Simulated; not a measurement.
# Ge2Te2K, LDA: a self-consistent calculation at fixed positions

Program: an electronic-structure code (development build), plane waves with its own PAW datasets. The cell is a known structure type with other elements put in, at an estimated volume. It was generated, and needn't be a real material.

## Input

Lengths are in Å, energies in eV and positions fractional. Keys for the starting density, mixing and convergence are left out.

```yaml
crystal:
  lattice:
    - [0.0, 4.63864, 0.0]
    - [4.63864, 0.0, 0.0]
    - [2.31932, 2.31932, -6.124482]
  atoms:
    - { symbol: Ge, position: [0.38, 0.38, 0.24] }
    - { symbol: Ge, position: [0.62, 0.62, 0.76] }
    - { symbol: Te, position: [0.75, 0.25, 0.5] }
    - { symbol: Te, position: [0.25, 0.75, 0.5] }
    - { symbol: K, position: [0.0, 0.0, 0.0] }
kpoints:
  mp_grid: { grid: [4, 4, 3], shift: [0.0, 0.0, 0.5] }
magnetization:
  spin_polarized: false
scf:
  occupations: { method: methfessel_paxton, width: 0.0101 }
  lower_state_search: "off"
hamiltonian:
  pseudopotentials: { kind: paw }
  xc: lda
basis:
  ecutwfc: 420
```

## Result

- Free energy: -23581.4238 eV per cell, -4716.2848 eV per atom (its zero depends on the PAW datasets)
- Energy extrapolated to zero smearing: -23581.4238 eV per cell
- Valence electrons: 69
- k-points at the start of the run: 17
- Spin: not polarised

Electrons near each atom are the smooth valence density's integral over a sphere (radii in Å: Ge 1.40, Te 1.40, K 1.40). The spheres may overlap, only waves up to 11 Å⁻¹ are summed, and the values aren't ionic charges.

| Atom | Electrons |
|---|---|
| Ge 1 | 12.79 |
| Ge 2 | 12.79 |
| Te 3 | 14.17 |
| Te 4 | 14.17 |
| K 5 | 7.83 |

Long-wave Fourier components of the smooth valence density, as its integral over the cell times exp(-iG·r), in electrons:

| h k l | d, Å | Re | Im |
|---|---|---|---|
| 0 0 1 | 6.125 | -18.5 | 0.00 |
| 0 1 0 | 4.338 | -10.2 | 0.00 |
| 0 1 1 | 4.338 | -10.2 | 0.00 |
| 1 0 0 | 4.338 | -10.2 | 0.00 |
| 1 0 1 | 4.338 | -10.2 | 0.00 |
| 1 1 1 | 3.280 | 5.44 | 0.00 |
| 1 -1 0 | 3.280 | 5.46 | 0.00 |
| 0 1 2 | 3.065 | 17.6 | 0.00 |
| 0 1 -1 | 3.065 | 17.5 | 0.00 |
| 1 0 2 | 3.065 | 17.6 | 0.00 |
| 1 0 -1 | 3.065 | 17.5 | 0.00 |
| 0 0 2 | 3.062 | 4.81 | 0.00 |
| 1 1 0 | 2.892 | 24.2 | 0.00 |
| 1 1 2 | 2.892 | 24.2 | 0.00 |

This state isn't known to be the ground state.
